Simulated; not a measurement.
# SnO6H6K2, r2SCAN: a self-consistent calculation at fixed positions

Program: an electronic-structure code (development build), plane waves with its own PAW datasets. The cell is a crystal's, with a point defect. It was generated, and needn't be a real material.

## Input

Lengths are in Å, energies in eV and positions fractional. Keys for the starting density, mixing and convergence are left out.

```yaml
crystal:
  lattice:
    - [3.246932, 1.883241, 4.255452]
    - [-3.25507, 1.879943, 4.263142]
    - [-0.006926, -3.777925, 4.26581]
  atoms:
    - { symbol: Sn, position: [0.98525, 0.016094, 0.008931] }
    - { symbol: O, position: [0.244591, 0.347792, 0.793059] }
    - { symbol: H, position: [0.789382, 0.233146, 0.366875] }
    - { symbol: H, position: [0.383728, 0.792921, 0.260325] }
    - { symbol: H, position: [0.759347, 0.633444, 0.217732] }
    - { symbol: H, position: [0.201592, 0.777352, 0.635981] }
    - { symbol: H, position: [0.647806, 0.188577, 0.769972] }
    - { symbol: K, position: [0.294161, 0.291528, 0.296395] }
    - { symbol: K, position: [0.703146, 0.736584, 0.724568] }
    - { symbol: O, position: [0.297033, 0.16532, 0.823728] }
    - { symbol: O, position: [0.788518, 0.29945, 0.184327] }
    - { symbol: H, position: [0.196525, 0.780004, 0.293758] }
    - { symbol: O, position: [0.699057, 0.831634, 0.214679] }
    - { symbol: O, position: [0.215436, 0.711772, 0.797695] }
    - { symbol: O, position: [0.822185, 0.23769, 0.704894] }
kpoints:
  mp_grid: { grid: [4, 4, 4], shift: [0.0, 0.5, 0.0] }
magnetization:
  spin_polarized: false
scf:
  occupations: { method: fermi_dirac, width: 0.139 }
  lower_state_search: "off"
hamiltonian:
  pseudopotentials: { kind: paw }
  xc: r2scan
total_charge: 2
basis:
  ecutwfc: 500
```

## Result

- Free energy: -12630.9629 eV per cell, -842.0642 eV per atom (its zero depends on the PAW datasets)
- Energy extrapolated to zero smearing: -12630.8406 eV per cell
- Valence electrons: 72
- k-points at the start of the run: 32
- Spin: not polarised

Electrons near each atom are the smooth valence density's integral over a sphere (radii in Å: Sn 1.40, O 0.95, H 0.66, K 1.40). The spheres may overlap, only waves up to 11 Å⁻¹ are summed, and the values aren't ionic charges.

| Atom | Electrons |
|---|---|
| Sn 1 | 12.55 |
| O 2 | 7.08 |
| H 3 | 1.02 |
| H 4 | 0.52 |
| H 5 | 0.84 |
| H 6 | 1.29 |
| H 7 | 0.91 |
| K 8 | 7.80 |
| K 9 | 7.83 |
| O 10 | 7.18 |
| O 11 | 5.84 |
| H 12 | 0.64 |
| O 13 | 5.75 |
| O 14 | 5.85 |
| O 15 | 5.77 |

Long-wave Fourier components of the smooth valence density, as its integral over the cell times exp(-iG·r), in electrons:

| h k l | d, Å | Re | Im |
|---|---|---|---|
| 0 0 1 | 5.179 | 14.1 | 7.97 |
| 0 1 0 | 5.159 | 8.62 | -8.64 |
| 1 0 0 | 5.154 | 8.54 | 1.16 |
| 1 1 1 | 4.261 | 9.32 | 0.50 |
| 0 1 1 | 4.236 | 6.85 | -2.94 |
| 1 1 0 | 4.232 | 0.96 | 0.51 |
| 1 0 1 | 4.225 | 16.6 | 0.84 |
| 1 0 -1 | 3.265 | 1.63 | -2.68 |
| 0 1 -1 | 3.262 | 11.0 | 0.20 |
| 1 -1 0 | 3.251 | 12.8 | 7.25 |
| 1 1 2 | 2.786 | 8.61 | -7.96 |
| 1 2 1 | 2.781 | 2.06 | 1.43 |
| 2 1 1 | 2.777 | 6.27 | 4.77 |
| 1 1 -1 | 2.761 | 6.46 | -0.55 |

This state isn't known to be the ground state.
